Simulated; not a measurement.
# O6Na4K2B2, a composed functional: a self-consistent calculation at fixed positions

Program: an electronic-structure code (development build), plane waves with its own PAW datasets. The cell is strained, with displaced atoms. It was generated, and needn't be a real material.

## Input

Lengths are in Å, energies in eV and positions fractional. Keys for the starting density, mixing and convergence are left out.

```yaml
crystal:
  lattice:
    - [6.124753, 0.004425, -0.030641]
    - [0.004105, 5.653501, 0.052407]
    - [-0.028251, 0.052089, 5.621486]
  atoms:
    - { symbol: O, position: [0.250749, 0.750621, 0.039874] }
    - { symbol: O, position: [0.751835, 0.249516, 0.955439] }
    - { symbol: Na, position: [0.474908, 0.748874, 0.369167] }
    - { symbol: Na, position: [0.018389, 0.74887, 0.374484] }
    - { symbol: Na, position: [0.976694, 0.245978, 0.627712] }
    - { symbol: Na, position: [0.517765, 0.253129, 0.629211] }
    - { symbol: O, position: [0.251372, 0.95801, 0.652802] }
    - { symbol: O, position: [0.251682, 0.543034, 0.650054] }
    - { symbol: O, position: [0.746771, 0.040412, 0.345233] }
    - { symbol: O, position: [0.746788, 0.464063, 0.348853] }
    - { symbol: K, position: [0.749814, 0.748553, 0.913052] }
    - { symbol: K, position: [0.249326, 0.247048, 0.082089] }
    - { symbol: B, position: [0.255749, 0.755043, 0.796711] }
    - { symbol: B, position: [0.749476, 0.252834, 0.210214] }
kpoints:
  mp_grid: { grid: [3, 3, 3], shift: [0.0, 0.5, 0.0] }
magnetization:
  spin_polarized: false
scf:
  occupations: { method: gaussian, width: 0.1878 }
  lower_state_search: "off"
hamiltonian:
  pseudopotentials: { kind: paw }
  xc: { exchange: rpbe, correlation: lda }
basis:
  ecutwfc: 420
```

## Result

- Free energy: -12926.1831 eV per cell, -923.2988 eV per atom (its zero depends on the PAW datasets)
- Energy extrapolated to zero smearing: -12926.1831 eV per cell
- Valence electrons: 96
- k-points at the start of the run: 14
- Spin: not polarised

Electrons near each atom are the smooth valence density's integral over a sphere (radii in Å: O 0.95, Na 1.40, K 1.40, B 1.15). The spheres may overlap, only waves up to 11 Å⁻¹ are summed, and the values aren't ionic charges.

| Atom | Electrons |
|---|---|
| O 1 | 5.88 |
| O 2 | 5.83 |
| Na 3 | 8.46 |
| Na 4 | 8.44 |
| Na 5 | 8.44 |
| Na 6 | 8.45 |
| O 7 | 5.88 |
| O 8 | 5.83 |
| O 9 | 5.86 |
| O 10 | 5.84 |
| K 11 | 7.85 |
| K 12 | 7.85 |
| B 13 | 5.04 |
| B 14 | 4.81 |

Long-wave Fourier components of the smooth valence density, as its integral over the cell times exp(-iG·r), in electrons:

| h k l | d, Å | Re | Im |
|---|---|---|---|
| 1 0 0 | 6.125 | -0.37 | -0.13 |
| 0 1 0 | 5.653 | 0.02 | 0.30 |
| 0 0 1 | 5.620 | -10.6 | 0.32 |
| 1 0 -1 | 4.162 | -8.95 | -0.15 |
| 1 1 0 | 4.157 | 11.3 | -0.35 |
| 1 -1 0 | 4.151 | -10.6 | -0.20 |
| 1 0 1 | 4.120 | 8.90 | 0.09 |
| 0 1 1 | 4.023 | 10.7 | -0.10 |
| 0 1 -1 | 3.949 | -10.1 | -0.30 |
| 1 -1 -1 | 3.372 | 4.39 | 0.04 |
| 1 1 1 | 3.353 | -5.00 | -0.11 |
| 1 1 -1 | 3.331 | -4.95 | -0.76 |
| 1 -1 1 | 3.307 | 4.67 | 0.30 |
| 2 0 0 | 3.062 | -15.0 | 0.98 |

This state isn't known to be the ground state.
